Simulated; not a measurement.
# Si2Zr2O8, PBE: a self-consistent calculation at fixed positions

Program: an electronic-structure code (development build), plane waves with its own PAW datasets. The cell is strained, with displaced atoms. It was generated, and needn't be a real material.

## Input

Lengths are in Å, energies in eV and positions fractional. Keys for the starting density, mixing and convergence are left out.

```yaml
crystal:
  lattice:
    - [-3.367383, 3.31014, 3.002279]
    - [3.349572, -3.411358, 3.094509]
    - [3.339915, 3.383889, -3.114205]
  atoms:
    - { symbol: Si, position: [0.35498, 0.597913, 0.722287] }
    - { symbol: Si, position: [0.616646, 0.387619, 0.228648] }
    - { symbol: Zr, position: [0.855513, 0.109603, 0.743095] }
    - { symbol: Zr, position: [0.129339, 0.878044, 0.258711] }
    - { symbol: O, position: [0.25447, 0.189042, 0.061707] }
    - { symbol: O, position: [0.182118, 0.630109, 0.928027] }
    - { symbol: O, position: [0.62966, 0.196494, 0.432991] }
    - { symbol: O, position: [0.185147, 0.246569, 0.555733] }
    - { symbol: O, position: [0.739249, 0.81094, 0.929758] }
    - { symbol: O, position: [0.810157, 0.735897, 0.43889] }
    - { symbol: O, position: [0.37041, 0.801309, 0.562448] }
    - { symbol: O, position: [0.794502, 0.360486, 0.063284] }
kpoints:
  mp_grid: { grid: [4, 4, 4], shift: [0.0, 0.5, 0.5] }
magnetization:
  spin_polarized: false
scf:
  occupations: { method: fermi_dirac }
  lower_state_search: "off"
hamiltonian:
  pseudopotentials: { kind: paw }
  xc: pbe
basis:
  ecutwfc: 420
```

## Result

- Free energy: -14195.4712 eV per cell, -1182.9559 eV per atom (its zero depends on the PAW datasets)
- Energy extrapolated to zero smearing: -14195.4712 eV per cell
- Valence electrons: 80
- k-points at the start of the run: 32
- Spin: not polarised

Electrons near each atom are the smooth valence density's integral over a sphere (radii in Å: Si 1.40, Zr 1.40, O 0.95). The spheres may overlap, only waves up to 11 Å⁻¹ are summed, and the values aren't ionic charges.

| Atom | Electrons |
|---|---|
| Si 1 | 6.52 |
| Si 2 | 7.14 |
| Zr 3 | 10.07 |
| Zr 4 | 10.07 |
| O 5 | 5.87 |
| O 6 | 5.78 |
| O 7 | 5.75 |
| O 8 | 5.91 |
| O 9 | 5.81 |
| O 10 | 5.90 |
| O 11 | 5.87 |
| O 12 | 5.90 |

Long-wave Fourier components of the smooth valence density, as the integral over the cell of the density times exp(-iG·r), in electrons:

| h k l | d, Å | Re | Im |
|---|---|---|---|
| 1 -1 0 | 4.750 | -0.22 | -0.59 |
| 0 0 1 | 4.711 | -1.13 | 0.20 |
| 0 1 -1 | 4.582 | -7.16 | -1.09 |
| 1 0 -1 | 4.519 | 8.37 | 0.64 |
| 0 1 0 | 4.491 | 9.08 | 0.13 |
| 1 0 0 | 4.433 | 7.81 | 0.66 |
| 1 -1 1 | 3.345 | -21.5 | -0.59 |
| 1 -1 -1 | 3.345 | 21.0 | -0.05 |
| 1 1 -1 | 3.047 | 1.51 | 1.11 |
| 1 -2 1 | 2.723 | 3.81 | 0.94 |
| 0 1 -2 | 2.714 | 4.56 | -0.92 |
| 1 -2 0 | 2.703 | 4.43 | 0.85 |
| 1 0 -2 | 2.700 | 3.45 | -1.14 |
| 2 -1 -1 | 2.683 | -4.67 | 1.21 |

This state isn't known to be the ground state.
